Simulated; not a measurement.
# CuBe, r2SCAN with spin-orbit coupling: a self-consistent calculation at fixed positions

Program: an electronic-structure code (development build), plane waves with its own PAW datasets. The cell is a known structure type with other elements put in, at an estimated volume. It was generated, and needn't be a real material.

## Input

Lengths are in Å, energies in eV and positions fractional. Keys for the starting density, mixing and convergence are left out.

```yaml
crystal:
  lattice:
    - [2.772621, 0.0, 0.0]
    - [0.0, 2.772621, 0.0]
    - [0.0, 0.0, 2.772621]
  atoms:
    - { symbol: Cu, position: [0.0, 0.0, 0.0], spin: 1, spin_axis: [0.0, 0.0, 1.0] }
    - { symbol: Be, position: [0.5, 0.5, 0.5] }
kpoints:
  mp_grid: { grid: [6, 6, 6], shift: [0.0, 0.0, 0.0] }
magnetization:
  noncollinear: true
  spin_orbit: true
scf:
  occupations: { method: fermi_dirac }
hamiltonian:
  pseudopotentials: { kind: paw_fr }
  xc: r2scan
basis:
  ecutwfc: 500
```

## Result

- Free energy: -6722.9428 eV per cell, -3361.4714 eV per atom (its zero depends on the PAW datasets)
- Energy extrapolated to zero smearing: -6722.9295 eV per cell
- Valence electrons: 21
- k-points at the start of the run: 40
- Spin: spinor wavefunctions, with every site's spin moment under 0.01 μB

Electrons near each atom are the smooth valence density's integral over a sphere (radii in Å: Cu 1.40, Be 1.31). The spheres may overlap, only waves up to 11 Å⁻¹ are summed, and the values aren't ionic charges.

| Atom | Electrons |
|---|---|
| Cu 1 | 18.71 |
| Be 2 | 1.96 |

Long-wave Fourier components of the smooth valence density, as its integral over the cell times exp(-iG·r), in electrons:

| h k l | d, Å | Re | Im |
|---|---|---|---|
| 0 0 1 | 2.773 | 13.6 | 0.00 |
| 0 1 0 | 2.773 | 13.6 | 0.00 |
| 1 0 0 | 2.773 | 13.6 | 0.00 |
| 0 1 1 | 1.960 | 11.2 | 0.00 |
| 0 1 -1 | 1.960 | 11.2 | 0.00 |
| 1 0 1 | 1.960 | 11.2 | 0.00 |
| 1 0 -1 | 1.960 | 11.2 | 0.00 |
| 1 1 0 | 1.960 | 11.2 | 0.00 |
| 1 -1 0 | 1.960 | 11.2 | 0.00 |
| 1 1 1 | 1.601 | 9.32 | 0.00 |
| 1 1 -1 | 1.601 | 9.32 | 0.00 |
| 1 -1 1 | 1.601 | 9.32 | 0.00 |
| 1 -1 -1 | 1.601 | 9.32 | 0.00 |
| 0 0 2 | 1.386 | 7.74 | 0.00 |

This state isn't known to be the ground state.
